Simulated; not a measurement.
# Cu2W6P2, r2SCAN: a self-consistent calculation at fixed positions

Program: an electronic-structure code (development build), plane waves with its own PAW datasets. The cell is a known structure type with other elements put in, at an estimated volume. It was generated, and needn't be a real material.

## Input

Lengths are in Å, energies in eV and positions fractional. Keys for the starting density, mixing and convergence are left out.

```yaml
crystal:
  lattice:
    - [2.891324, 5.007918, 0.0]
    - [-2.891324, 5.007918, 0.0]
    - [0.0, -3.338612, 5.466885]
  atoms:
    - { symbol: Cu, position: [0.14183, 0.14183, 0.42549] }
    - { symbol: Cu, position: [0.85817, 0.85817, 0.57451] }
    - { symbol: W, position: [0.44695, 0.71405, 0.2295] }
    - { symbol: W, position: [0.0685, 0.44695, 0.2295] }
    - { symbol: W, position: [0.71405, 0.0685, 0.2295] }
    - { symbol: W, position: [0.55305, 0.28595, 0.7705] }
    - { symbol: W, position: [0.9315, 0.55305, 0.7705] }
    - { symbol: W, position: [0.28595, 0.9315, 0.7705] }
    - { symbol: P, position: [0.35471, 0.35471, 0.06413] }
    - { symbol: P, position: [0.64529, 0.64529, 0.93587] }
kpoints:
  mp_grid: { grid: [4, 4, 4], shift: [0.0, 0.0, 0.0] }
magnetization:
  spin_polarized: false
scf:
  occupations: { method: fermi_dirac, width: 0.1262 }
  lower_state_search: "off"
hamiltonian:
  pseudopotentials: { kind: paw }
  xc: r2scan
basis:
  ecutwfc: 500
```

## Result

- Free energy: -77151.9530 eV per cell, -7715.1953 eV per atom (its zero depends on the PAW datasets)
- Energy extrapolated to zero smearing: -77151.7857 eV per cell
- Valence electrons: 132
- k-points at the start of the run: 14
- Spin: not polarised

Electrons near each atom are the smooth valence density's integral over a sphere (radii in Å: Cu 1.40, W 1.40, P 1.39). The spheres may overlap, only waves up to 11 Å⁻¹ are summed, and the values aren't ionic charges.

| Atom | Electrons |
|---|---|
| Cu 1 | 19.27 |
| Cu 2 | 19.27 |
| W 3 | 12.71 |
| W 4 | 12.71 |
| W 5 | 12.71 |
| W 6 | 12.71 |
| W 7 | 12.71 |
| W 8 | 12.71 |
| P 9 | 7.01 |
| P 10 | 7.01 |

Long-wave Fourier components of the smooth valence density, as its integral over the cell times exp(-iG·r), in electrons:

| h k l | d, Å | Re | Im |
|---|---|---|---|
| 0 0 1 | 5.467 | -15.4 | 0.00 |
| 0 1 0 | 4.790 | 11.6 | 0.00 |
| 1 0 0 | 4.790 | 11.6 | 0.00 |
| 1 1 -1 | 4.790 | 11.6 | 0.00 |
| 0 1 -1 | 4.274 | -13.6 | 0.00 |
| 1 0 -1 | 4.274 | -13.6 | 0.00 |
| 1 1 0 | 4.274 | -13.6 | 0.00 |
| 1 1 -2 | 3.172 | -27.8 | 0.00 |
| 0 1 1 | 3.172 | -27.8 | 0.00 |
| 1 0 1 | 3.172 | -27.8 | 0.00 |
| 1 2 -1 | 2.891 | 11.9 | 0.00 |
| 1 -1 0 | 2.891 | 11.9 | 0.00 |
| 2 1 -1 | 2.891 | 11.9 | 0.00 |
| 0 1 -2 | 2.744 | -3.95 | 0.00 |

This state isn't known to be the ground state.
